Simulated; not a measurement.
# Ge2BLi4, a composed functional: a self-consistent calculation at fixed positions

Program: an electronic-structure code (development build), plane waves with its own PAW datasets. The cell is strained, with displaced atoms. It was generated, and needn't be a real material.

## Input

Lengths are in Å, energies in eV and positions fractional. Keys for the starting density, mixing and convergence are left out.

```yaml
crystal:
  lattice:
    - [4.537286, -0.023239, -0.129505]
    - [-2.288769, 3.776935, -0.013341]
    - [-2.452656, 1.143268, 6.248035]
  atoms:
    - { symbol: Ge, position: [0.415039, 0.586326, 0.227766] }
    - { symbol: Ge, position: [0.244382, 0.70963, 0.797596] }
    - { symbol: B, position: [0.141922, 0.867436, 0.363258] }
    - { symbol: Li, position: [0.845619, 0.145091, 0.513931] }
    - { symbol: Li, position: [0.708742, 0.309203, 0.097018] }
    - { symbol: Li, position: [0.999645, 0.019322, 0.97758] }
    - { symbol: Li, position: [0.546353, 0.481381, 0.625884] }
kpoints:
  mp_grid: { grid: [3, 3, 2], shift: [0, 0, 0] }
magnetization:
  spin_polarized: false
scf:
  occupations: { method: fermi_dirac, width: 0.0364 }
hamiltonian:
  pseudopotentials: { kind: paw }
  xc:
    exchange: hjs_pbesol
    correlation: pbesol
    exx: { coeff: 0.241, omega: 0.218 }
basis:
  ecutwfc: 420
```

## Result

The hybrid ran on the mesh above. Its free energy and density were then corrected to a 5×5×3 mesh, by adding the change that a PBEsol run showed between the two meshes.

- Free energy: -9498.0309 eV per cell, -1356.8616 eV per atom (its zero depends on the PAW datasets)
- Valence electrons: 43
- k-points at the start of the run: 10
- Spin: not polarised

Electrons near each atom are the smooth valence density's integral over a sphere (radii in Å: Ge 1.40, B 1.15, Li 1.40). The spheres may overlap, only waves up to 11 Å⁻¹ are summed, and the values aren't ionic charges.

| Atom | Electrons |
|---|---|
| Ge 1 | 12.81 |
| Ge 2 | 12.81 |
| B 3 | 2.18 |
| Li 4 | 2.64 |
| Li 5 | 2.73 |
| Li 6 | 2.81 |
| Li 7 | 2.80 |

Long-wave Fourier components of the smooth valence density, as its integral over the cell times exp(-iG·r), in electrons:

| h k l | d, Å | Re | Im |
|---|---|---|---|
| 0 0 1 | 6.198 | 4.16 | -1.28 |
| 1 -1 -1 | 3.842 | -7.83 | 13.6 |
| 1 0 0 | 3.729 | -7.06 | -13.3 |
| 0 1 0 | 3.718 | -10.3 | 13.3 |
| 1 0 -1 | 3.658 | -4.39 | -11.5 |
| 1 -1 0 | 3.563 | -3.94 | 10.1 |
| 0 1 1 | 3.439 | -5.24 | 7.78 |
| 0 0 2 | 3.099 | -13.6 | 0.80 |
| 1 -1 -2 | 3.031 | 3.22 | -1.65 |
| 0 1 -1 | 2.985 | 2.94 | -1.85 |
| 1 0 1 | 2.873 | 4.20 | 3.89 |
| 1 0 -2 | 2.777 | 2.69 | 8.80 |
| 1 -1 1 | 2.655 | 3.06 | -9.78 |
| 0 1 2 | 2.592 | 5.39 | -9.54 |

This state isn't known to be the ground state.
